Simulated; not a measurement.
# Co2NI, PBEsol: a self-consistent calculation at fixed positions

Program: an electronic-structure code (development build), plane waves with its own PAW datasets. The cell is a known structure type with other elements put in, at an estimated volume. It was generated, and needn't be a real material.

## Input

Lengths are in Å, energies in eV and positions fractional. Keys for the starting density, mixing and convergence are left out.

```yaml
crystal:
  lattice:
    - [3.49636, 0.0, 0.0]
    - [-1.74818, 3.027938, 0.0]
    - [0.0, -2.018622, 6.472168]
  atoms:
    - { symbol: Co, position: [0.2277, 0.4554, 0.6831], spin: 2.2, spin_axis: [-0.13298, -0.40084, 0.90644] }
    - { symbol: Co, position: [0.7723, 0.5446, 0.3169], spin: 2.2, spin_axis: [0.68204, -0.25713, -0.68462] }
    - { symbol: "N", position: [0.5, 0.0, 0.5] }
    - { symbol: I, position: [0.0, 0.0, 0.0] }
kpoints:
  mp_grid: { grid: [6, 6, 3], shift: [0.0, 0.0, 0.0] }
magnetization:
  noncollinear: true
  spin_orbit: false
scf:
  occupations: { method: gaussian, width: 0.028 }
hamiltonian:
  pseudopotentials: { kind: paw }
  xc: pbesol
basis:
  ecutwfc: 420
```

## Result

The moments were held by a constraint that the input above leaves out: spin_locking {"lock_directions": true}.

- Free energy: -17992.3360 eV per cell, -4498.0840 eV per atom (its zero depends on the PAW datasets)
- Energy extrapolated to zero smearing: -17992.3344 eV per cell
- Valence electrons: 56
- k-points at the start of the run: 34
- Spin: spinor wavefunctions
- Total spin moment of the cell: about (1.3, -1.6, 0.5) μB

Electrons near each atom are the smooth valence density's integral over a sphere (radii in Å: Co 1.39, N 1.02, I 1.40). The spheres may overlap, only waves up to 11 Å⁻¹ are summed, and the values aren't ionic charges. The spin moments are the program's own, under a smooth weight round each atom that overlaps its neighbours', so an atom can show some of a neighbour's spin and they needn't add up to the total.

| Atom | Electrons | Spin moment (x, y, z), μB |
|---|---|---|
| Co 1 | 16.05 | -0.26, -0.81, 1.83 |
| Co 2 | 16.05 | 1.38, -0.53, -1.38 |
| N 3 | 4.48 | 0.12, -0.14, 0.05 |
| I 4 | 15.04 | 0.05, -0.06, 0.02 |

Long-wave Fourier components of the smooth valence density, as its integral over the cell times exp(-iG·r), in electrons:

| h k l | d, Å | Re | Im |
|---|---|---|---|
| 0 0 1 | 6.472 | -2.57 | 0.00 |
| 0 0 2 | 3.236 | -2.99 | 0.00 |
| 0 1 -1 | 2.992 | 10.2 | 0.00 |
| 1 0 0 | 2.992 | 10.2 | 0.00 |
| 1 -1 0 | 2.992 | 10.2 | 0.00 |
| 0 1 0 | 2.891 | -10.6 | 0.00 |
| 1 0 -1 | 2.891 | -10.6 | 0.00 |
| 1 -1 1 | 2.891 | -10.6 | 0.00 |
| 1 0 1 | 2.569 | 31.0 | 0.00 |
| 0 1 -2 | 2.569 | 31.0 | 0.00 |
| 1 -1 -1 | 2.569 | 31.0 | 0.00 |
| 0 1 1 | 2.388 | 19.6 | 0.00 |
| 1 -1 2 | 2.388 | 19.6 | 0.00 |
| 1 0 -2 | 2.388 | 19.6 | 0.00 |
